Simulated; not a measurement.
# ThCl6Cs2, a composed functional: a self-consistent calculation at fixed positions

Program: an electronic-structure code (development build), plane waves with its own PAW datasets. The cell is strained, with displaced atoms. It was generated, and needn't be a real material.

## Input

Lengths are in Å, energies in eV and positions fractional. Keys for the starting density, mixing and convergence are left out.

```yaml
crystal:
  lattice:
    - [7.714364, 0.02199, -0.0189]
    - [-3.838138, 6.739626, -0.015573]
    - [-0.014988, -0.022914, 6.1308]
  atoms:
    - { symbol: Th, position: [0.006756, 0.99408, 0.972621] }
    - { symbol: Cl, position: [0.150431, 0.788887, 0.237206] }
    - { symbol: Cl, position: [0.156685, 0.40467, 0.28046] }
    - { symbol: Cl, position: [0.687111, 0.86484, 0.262036] }
    - { symbol: Cl, position: [0.842098, 0.186378, 0.772799] }
    - { symbol: Cl, position: [0.347744, 0.169454, 0.723502] }
    - { symbol: Cl, position: [0.762615, 0.659311, 0.779586] }
    - { symbol: Cs, position: [0.350177, 0.686798, 0.767023] }
    - { symbol: Cs, position: [0.668849, 0.393274, 0.259251] }
kpoints:
  mp_grid: { grid: [3, 3, 3], shift: [0.5, 0.5, 0.0] }
magnetization:
  spin_polarized: false
scf:
  occupations: { method: gaussian, width: 0.012 }
  lower_state_search: "off"
hamiltonian:
  pseudopotentials: { kind: paw }
  xc: { exchange: { pbe: 0.29, b88: 0.71 }, correlation: lda }
basis:
  ecutwfc: 420
```

## Result

- Free energy: -31498.9892 eV per cell, -3499.8877 eV per atom (its zero depends on the PAW datasets)
- Energy extrapolated to zero smearing: -31498.9892 eV per cell
- Valence electrons: 72
- k-points at the start of the run: 14
- Spin: not polarised

Electrons near each atom are the smooth valence density's integral over a sphere (radii in Å: Th 1.40, Cl 1.28, Cs 1.40). The spheres may overlap, only waves up to 11 Å⁻¹ are summed, and the values aren't ionic charges.

| Atom | Electrons |
|---|---|
| Th 1 | 8.43 |
| Cl 2 | 6.23 |
| Cl 3 | 6.20 |
| Cl 4 | 6.24 |
| Cl 5 | 6.25 |
| Cl 6 | 6.24 |
| Cl 7 | 6.30 |
| Cs 8 | 6.70 |
| Cs 9 | 6.70 |

Long-wave Fourier components of the smooth valence density, as its integral over the cell times exp(-iG·r), in electrons:

| h k l | d, Å | Re | Im |
|---|---|---|---|
| 0 1 0 | 6.750 | 3.42 | 3.65 |
| 1 0 0 | 6.714 | 6.58 | 1.85 |
| 1 -1 0 | 6.682 | 7.21 | 1.44 |
| 0 0 1 | 6.131 | 8.59 | 1.13 |
| 0 1 -1 | 4.555 | 3.77 | -2.05 |
| 1 0 -1 | 4.545 | 7.35 | 4.59 |
| 0 1 1 | 4.522 | 9.62 | 7.27 |
| 1 -1 -1 | 4.519 | 6.06 | -4.36 |
| 1 -1 1 | 4.516 | 5.59 | 3.12 |
| 1 0 1 | 4.510 | 7.17 | -1.56 |
| 1 1 0 | 3.897 | 5.52 | -0.23 |
| 1 -2 0 | 3.878 | 6.57 | -0.42 |
| 2 -1 0 | 3.857 | 2.64 | 7.92 |
| 0 2 0 | 3.375 | -6.55 | 1.11 |

This state isn't known to be the ground state.
